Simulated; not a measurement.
# Bi2O4BrH, r2SCAN: a self-consistent calculation at fixed positions

Program: an electronic-structure code (development build), plane waves with its own PAW datasets. The cell is a known structure type with other elements put in, then strained and with its atoms displaced. It was generated, and needn't be a real material.

## Input

Lengths are in Å, energies in eV and positions fractional. Keys for the starting density, mixing and convergence are left out.

```yaml
crystal:
  lattice:
    - [3.690349, -0.053725, -0.003396]
    - [-0.053725, 3.621614, -0.016015]
    - [-0.008044, -0.037932, 8.861637]
  atoms:
    - { symbol: Bi, position: [0.524066, 0.535525, 0.7435] }
    - { symbol: Bi, position: [0.510907, 0.479328, 0.271465] }
    - { symbol: O, position: [0.450117, 0.997912, 0.851515] }
    - { symbol: O, position: [0.035522, 0.50174, 0.86361] }
    - { symbol: O, position: [0.504736, 0.97131, 0.153137] }
    - { symbol: O, position: [0.975434, 0.455349, 0.127391] }
    - { symbol: Br, position: [0.916003, 0.931658, 0.470974] }
    - { symbol: H, position: [0.013015, 0.9835, 0.991205] }
kpoints:
  mp_grid: { grid: [5, 5, 2], shift: [0.0, 0.0, 0.5] }
magnetization:
  spin_polarized: false
scf:
  occupations: { method: cold, width: 0.1924 }
  lower_state_search: "off"
hamiltonian:
  pseudopotentials: { kind: paw }
  xc: r2scan
basis:
  ecutwfc: 500
```

## Result

- Free energy: -29894.9882 eV per cell, -3736.8735 eV per atom (its zero depends on the PAW datasets)
- Energy extrapolated to zero smearing: -29894.9919 eV per cell
- Valence electrons: 62
- k-points at the start of the run: 25
- Spin: not polarised

Electrons near each atom are the smooth valence density's integral over a sphere (radii in Å: Bi 1.40, O 0.95, Br 1.40, H 0.66). The spheres may overlap, only waves up to 11 Å⁻¹ are summed, and the values aren't ionic charges.

| Atom | Electrons |
|---|---|
| Bi 1 | 13.10 |
| Bi 2 | 12.93 |
| O 3 | 5.69 |
| O 4 | 5.59 |
| O 5 | 5.62 |
| O 6 | 5.50 |
| Br 7 | 6.18 |
| H 8 | 0.25 |

Long-wave Fourier components of the smooth valence density, as its integral over the cell times exp(-iG·r), in electrons:

| h k l | d, Å | Re | Im |
|---|---|---|---|
| 0 0 1 | 8.861 | 7.04 | -0.87 |
| 0 0 2 | 4.431 | -20.1 | 3.73 |
| 1 0 0 | 3.689 | -14.8 | 2.27 |
| 0 1 0 | 3.620 | -14.0 | 2.12 |
| 1 0 -1 | 3.408 | -2.18 | -2.79 |
| 1 0 1 | 3.403 | 2.22 | -3.06 |
| 0 1 -1 | 3.362 | 1.37 | -0.81 |
| 0 1 1 | 3.341 | -4.77 | -2.47 |
| 0 0 3 | 2.954 | -13.2 | -2.21 |
| 1 0 -2 | 2.838 | 16.3 | 0.56 |
| 1 0 2 | 2.832 | 21.2 | -0.39 |
| 0 1 -2 | 2.816 | 15.2 | 0.54 |
| 0 1 2 | 2.792 | 14.0 | -0.32 |
| 1 -1 0 | 2.623 | 0.02 | 0.27 |

This state isn't known to be the ground state.
